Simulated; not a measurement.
# ZrNi2, a composed functional: a self-consistent calculation at fixed positions

Program: an electronic-structure code (development build), plane waves with its own PAW datasets. The cell is a known structure type with other elements put in, at an estimated volume. It was generated, and needn't be a real material.

## Input

Lengths are in Å, energies in eV and positions fractional. Keys for the starting density, mixing and convergence are left out.

```yaml
crystal:
  lattice:
    - [0.0, 0.0, 3.702252]
    - [2.669502, 0.0, 0.0]
    - [1.334751, 3.985475, -1.851126]
  atoms:
    - { symbol: Zr, position: [0.0, 0.0, 0.0] }
    - { symbol: Ni, position: [0.334, 0.666, 0.668] }
    - { symbol: Ni, position: [0.666, 0.334, 0.332] }
kpoints:
  mp_grid: { grid: [3, 5, 3], shift: [0, 0, 0] }
magnetization:
  spin_polarized: false
scf:
  occupations: { method: fermi_dirac }
hamiltonian:
  pseudopotentials: { kind: paw }
  xc:
    exchange: pbe
    correlation: pbe
    exx: [{ coeff: 0.367, omega: 0.853 }, { coeff: 0.117 }]
basis:
  ecutwfc: 420
```

## Result

The hybrid ran on the mesh above. Its free energy and density were then corrected to a 5×7×5 mesh, by adding the change that a PBE run showed between the two meshes.

- Free energy: -15861.6732 eV per cell, -5287.2244 eV per atom (its zero depends on the PAW datasets)
- Valence electrons: 48
- k-points at the start of the run: 16
- Spin: not polarised

Electrons near each atom are the smooth valence density's integral over a sphere (radii in Å: Zr 1.40, Ni 1.38). The spheres may overlap, only waves up to 11 Å⁻¹ are summed, and the values aren't ionic charges.

| Atom | Electrons |
|---|---|
| Zr 1 | 10.49 |
| Ni 2 | 17.99 |
| Ni 3 | 17.99 |

Long-wave Fourier components of the smooth valence density, as its integral over the cell times exp(-iG·r), in electrons:

| h k l | d, Å | Re | Im |
|---|---|---|---|
| 0 0 1 | 3.986 | -7.25 | 0.00 |
| 1 0 0 | 3.358 | -7.86 | 0.00 |
| 1 0 -1 | 3.358 | -7.86 | 0.00 |
| 0 1 0 | 2.531 | -7.90 | 0.00 |
| 0 1 1 | 2.531 | -7.90 | 0.00 |
| 1 1 0 | 2.165 | 26.0 | 0.00 |
| 1 -1 -1 | 2.165 | 26.0 | 0.00 |
| 1 0 1 | 2.159 | 26.0 | 0.00 |
| 1 0 -2 | 2.159 | 26.0 | 0.00 |
| 0 0 2 | 1.993 | -7.69 | 0.00 |
| 1 1 1 | 1.903 | -7.08 | 0.00 |
| 1 1 -1 | 1.903 | -7.09 | 0.00 |
| 1 -1 0 | 1.903 | -7.09 | 0.00 |
| 1 -1 -2 | 1.903 | -7.08 | 0.00 |

This state isn't known to be the ground state.
